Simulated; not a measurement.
# Cu4S8Y4, r2SCAN +U: a self-consistent calculation at fixed positions

Program: an electronic-structure code (development build), plane waves with its own PAW datasets. The cell matches entry 1526830 of the Crystallography Open Database, at 0.971 times its volume per atom.

## Input

Lengths are in Å, energies in eV and positions fractional. Keys for the starting density, mixing and convergence are left out.

```yaml
crystal:
  lattice:
    - [13.32091, 0.0, 0.0]
    - [0.0, 3.94211, 0.0]
    - [0.0, 0.0, 6.229033]
  atoms:
    - { symbol: Cu, position: [0.4465, 0.25, 0.3919] }
    - { symbol: Cu, position: [0.0535, 0.75, 0.8919] }
    - { symbol: Cu, position: [0.9465, 0.25, 0.1081] }
    - { symbol: Cu, position: [0.5535, 0.75, 0.6081] }
    - { symbol: S, position: [0.4623, 0.25, 0.7597] }
    - { symbol: S, position: [0.0377, 0.75, 0.2597] }
    - { symbol: S, position: [0.9623, 0.25, 0.7403] }
    - { symbol: S, position: [0.5377, 0.75, 0.2403] }
    - { symbol: "Y", position: [0.13488, 0.25, 0.4925] }
    - { symbol: "Y", position: [0.36512, 0.75, 0.9925] }
    - { symbol: "Y", position: [0.63488, 0.25, 0.0075] }
    - { symbol: "Y", position: [0.86512, 0.75, 0.5075] }
    - { symbol: S, position: [0.2934, 0.25, 0.231] }
    - { symbol: S, position: [0.2066, 0.75, 0.731] }
    - { symbol: S, position: [0.7934, 0.25, 0.269] }
    - { symbol: S, position: [0.7066, 0.75, 0.769] }
kpoints:
  mp_grid: { grid: [2, 5, 3], shift: [0.5, 0.5, 0.0] }
magnetization:
  spin_polarized: false
scf:
  occupations: { method: fermi_dirac, width: 0.0666 }
  lower_state_search: "off"
hamiltonian:
  pseudopotentials: { kind: paw }
  xc: r2scan
  hubbard:
    projectors: all-electron-ortho-atomic
    sites: [{ species: Cu, l: d, u_eff: 3.48 }]
basis:
  ecutwfc: 500
```

## Result

- Free energy: -49234.8587 eV per cell, -3077.1787 eV per atom (its zero depends on the PAW datasets)
- Energy extrapolated to zero smearing: -49234.8587 eV per cell
- Valence electrons: 168
- k-points at the start of the run: 6
- Spin: not polarised

Electrons near each atom are the smooth valence density's integral over a sphere (radii in Å: Cu 1.40, S 1.32, Y 1.40). The spheres may overlap, only waves up to 11 Å⁻¹ are summed, and the values aren't ionic charges.

| Atom | Electrons |
|---|---|
| Cu 1 | 18.63 |
| Cu 2 | 18.63 |
| Cu 3 | 18.63 |
| Cu 4 | 18.63 |
| S 5 | 5.53 |
| S 6 | 5.53 |
| S 7 | 5.53 |
| S 8 | 5.53 |
| Y 9 | 8.83 |
| Y 10 | 8.83 |
| Y 11 | 8.83 |
| Y 12 | 8.83 |
| S 13 | 5.53 |
| S 14 | 5.53 |
| S 15 | 5.53 |
| S 16 | 5.53 |

Eigenvalues of the Hubbard occupation matrices (for one spin):

- Cu 1 3d: 0.98 0.98 0.99 0.99 0.99
- Cu 2 3d: 0.98 0.98 0.99 0.99 0.99
- Cu 3 3d: 0.98 0.98 0.99 0.99 0.99
- Cu 4 3d: 0.98 0.98 0.99 0.99 0.99

Long-wave Fourier components of the smooth valence density, as its integral over the cell times exp(-iG·r), in electrons:

| h k l | d, Å | Re | Im |
|---|---|---|---|
| 2 0 0 | 6.660 | 51.9 | 0.00 |
| 1 0 1 | 5.643 | 27.2 | 0.00 |
| 1 0 -1 | 5.643 | 27.2 | 0.00 |
| 2 0 1 | 4.550 | 26.0 | 0.00 |
| 2 0 -1 | 4.550 | -26.0 | 0.00 |
| 3 0 1 | 3.616 | 47.1 | 0.00 |
| 3 0 -1 | 3.616 | 47.1 | 0.00 |
| 2 1 0 | 3.392 | 27.4 | 0.00 |
| 2 -1 0 | 3.392 | -27.4 | 0.00 |
| 0 1 1 | 3.331 | -39.3 | 0.00 |
| 0 1 -1 | 3.331 | 39.3 | 0.00 |
| 4 0 0 | 3.330 | 4.20 | 0.00 |
| 1 1 1 | 3.232 | 30.7 | 0.00 |
| 1 1 -1 | 3.232 | 30.7 | 0.00 |

This state isn't known to be the ground state.
